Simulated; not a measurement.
# CaPd2Si2, r2SCAN: a self-consistent calculation at fixed positions

Program: an electronic-structure code (development build), plane waves with its own PAW datasets. The cell is a known structure type with other elements put in, at an estimated volume. It was generated, and needn't be a real material.

## Input

Lengths are in Å, energies in eV and positions fractional. Keys for the starting density, mixing and convergence are left out.

```yaml
crystal:
  lattice:
    - [0.0, 4.148712, 0.0]
    - [4.148712, 0.0, 0.0]
    - [2.074356, 2.074356, -4.811353]
  atoms:
    - { symbol: Ca, position: [0.0, 0.0, 0.0] }
    - { symbol: Pd, position: [0.75, 0.25, 0.5] }
    - { symbol: Pd, position: [0.25, 0.75, 0.5] }
    - { symbol: Si, position: [0.362, 0.362, 0.276] }
    - { symbol: Si, position: [0.638, 0.638, 0.724] }
kpoints:
  mp_grid: { grid: [5, 5, 4], shift: [0.0, 0.0, 0.5] }
magnetization:
  spin_polarized: false
scf:
  occupations: { method: fermi_dirac }
  lower_state_search: "off"
hamiltonian:
  pseudopotentials: { kind: paw }
  xc: r2scan
basis:
  ecutwfc: 500
```

## Result

- Free energy: -17074.9007 eV per cell, -3414.9801 eV per atom (its zero depends on the PAW datasets)
- Energy extrapolated to zero smearing: -17074.8686 eV per cell
- Valence electrons: 54
- k-points at the start of the run: 30
- Spin: not polarised

Electrons near each atom are the smooth valence density's integral over a sphere (radii in Å: Ca 1.40, Pd 1.40, Si 1.40). The spheres may overlap, only waves up to 11 Å⁻¹ are summed, and the values aren't ionic charges.

| Atom | Electrons |
|---|---|
| Ca 1 | 8.47 |
| Pd 2 | 17.80 |
| Pd 3 | 17.80 |
| Si 4 | 3.87 |
| Si 5 | 3.87 |

Long-wave Fourier components of the smooth valence density, as its integral over the cell times exp(-iG·r), in electrons:

| h k l | d, Å | Re | Im |
|---|---|---|---|
| 0 0 1 | 4.811 | -23.3 | 0.00 |
| 0 1 0 | 3.810 | 4.32 | 0.00 |
| 0 1 1 | 3.810 | 4.32 | 0.00 |
| 1 0 0 | 3.810 | 4.32 | 0.00 |
| 1 0 1 | 3.810 | 4.32 | 0.00 |
| 1 1 1 | 2.934 | -15.5 | 0.00 |
| 1 -1 0 | 2.934 | -15.5 | 0.00 |
| 0 1 2 | 2.538 | 5.75 | 0.00 |
| 0 1 -1 | 2.538 | 5.75 | 0.00 |
| 1 0 2 | 2.538 | 5.75 | 0.00 |
| 1 0 -1 | 2.538 | 5.75 | 0.00 |
| 1 1 0 | 2.505 | 24.2 | 0.00 |
| 1 1 2 | 2.505 | 24.2 | 0.00 |
| 1 -1 1 | 2.505 | 24.2 | 0.00 |

This state isn't known to be the ground state.
